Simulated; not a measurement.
# Ge2PrRh2Pd6Ce3, PBE: a self-consistent calculation at fixed positions

Program: an electronic-structure code (development build), plane waves with its own PAW datasets. The cell is a stack of two films. It was generated, and needn't be a real material.

## Input

Lengths are in Å, energies in eV and positions fractional. Keys for the starting density, mixing and convergence are left out.

```yaml
crystal:
  lattice:
    - [5.984112, -0.068822, -0.002847]
    - [1.452174, 3.885304, 0.020462]
    - [-0.007659, 0.086108, 15.893115]
  atoms:
    - { symbol: Ge, position: [0.221332, 0.954339, 0.170009] }
    - { symbol: Ge, position: [0.786264, 0.082236, 0.253653] }
    - { symbol: Pr, position: [0.809383, 0.656778, 0.083573] }
    - { symbol: Rh, position: [0.380565, 0.353208, 0.149831] }
    - { symbol: Rh, position: [0.254539, 0.878945, 0.014167] }
    - { symbol: Pd, position: [0.215755, 0.170255, 0.434537] }
    - { symbol: Pd, position: [0.472139, 0.912882, 0.68138] }
    - { symbol: Pd, position: [0.762508, 0.716121, 0.907687] }
    - { symbol: Pd, position: [0.983492, 0.649116, 0.343723] }
    - { symbol: Pd, position: [0.369331, 0.490206, 0.54665] }
    - { symbol: Pd, position: [0.664833, 0.351723, 0.793035] }
    - { symbol: Ce, position: [0.595018, 0.406154, 0.377402] }
    - { symbol: Ce, position: [0.939984, 0.163515, 0.632312] }
    - { symbol: Ce, position: [0.164985, 0.114716, 0.854211] }
kpoints:
  mp_grid: { grid: [3, 5, 2], shift: [0.0, 0.5, 0.0] }
magnetization:
  spin_polarized: false
scf:
  occupations: { method: fermi_dirac }
  lower_state_search: "off"
hamiltonian:
  pseudopotentials: { kind: paw }
  xc: pbe
basis:
  ecutwfc: 420
```

## Result

- Free energy: -89894.2959 eV per cell, -6421.0211 eV per atom (its zero depends on the PAW datasets)
- Energy extrapolated to zero smearing: -89893.6052 eV per cell
- Valence electrons: 219
- k-points at the start of the run: 16
- Spin: not polarised

Electrons near each atom are the smooth valence density's integral over a sphere (radii in Å: Ge 1.40, Pr 1.40, Rh 1.40, Pd 1.40, Ce 1.40). The spheres may overlap, only waves up to 11 Å⁻¹ are summed, and the values aren't ionic charges.

| Atom | Electrons |
|---|---|
| Ge 1 | 13.30 |
| Ge 2 | 13.24 |
| Pr 3 | 10.33 |
| Rh 4 | 16.34 |
| Rh 5 | 16.06 |
| Pd 6 | 17.25 |
| Pd 7 | 17.05 |
| Pd 8 | 17.17 |
| Pd 9 | 17.36 |
| Pd 10 | 17.10 |
| Pd 11 | 17.16 |
| Ce 12 | 9.44 |
| Ce 13 | 9.19 |
| Ce 14 | 9.29 |

Long-wave Fourier components of the smooth valence density, as its integral over the cell times exp(-iG·r), in electrons:

| h k l | d, Å | Re | Im |
|---|---|---|---|
| 0 0 1 | 15.892 | 3.75 | -11.3 |
| 0 0 2 | 7.946 | -6.69 | 1.76 |
| 1 0 0 | 5.629 | -11.5 | -14.0 |
| 1 0 -1 | 5.314 | 20.7 | 34.9 |
| 1 0 1 | 5.299 | -13.5 | -8.91 |
| 0 0 3 | 5.298 | -5.12 | -8.19 |
| 1 0 -2 | 4.604 | 32.2 | -59.2 |
| 1 0 2 | 4.583 | -25.7 | -7.69 |
| 0 0 4 | 3.973 | -25.1 | 6.72 |
| 0 1 0 | 3.902 | 5.61 | -3.26 |
| 1 1 0 | 3.882 | 1.42 | -10.9 |
| 1 0 -3 | 3.867 | 31.5 | 7.41 |
| 1 0 3 | 3.849 | -1.32 | 24.4 |
| 0 1 1 | 3.799 | 11.6 | 24.1 |

This state isn't known to be the ground state.
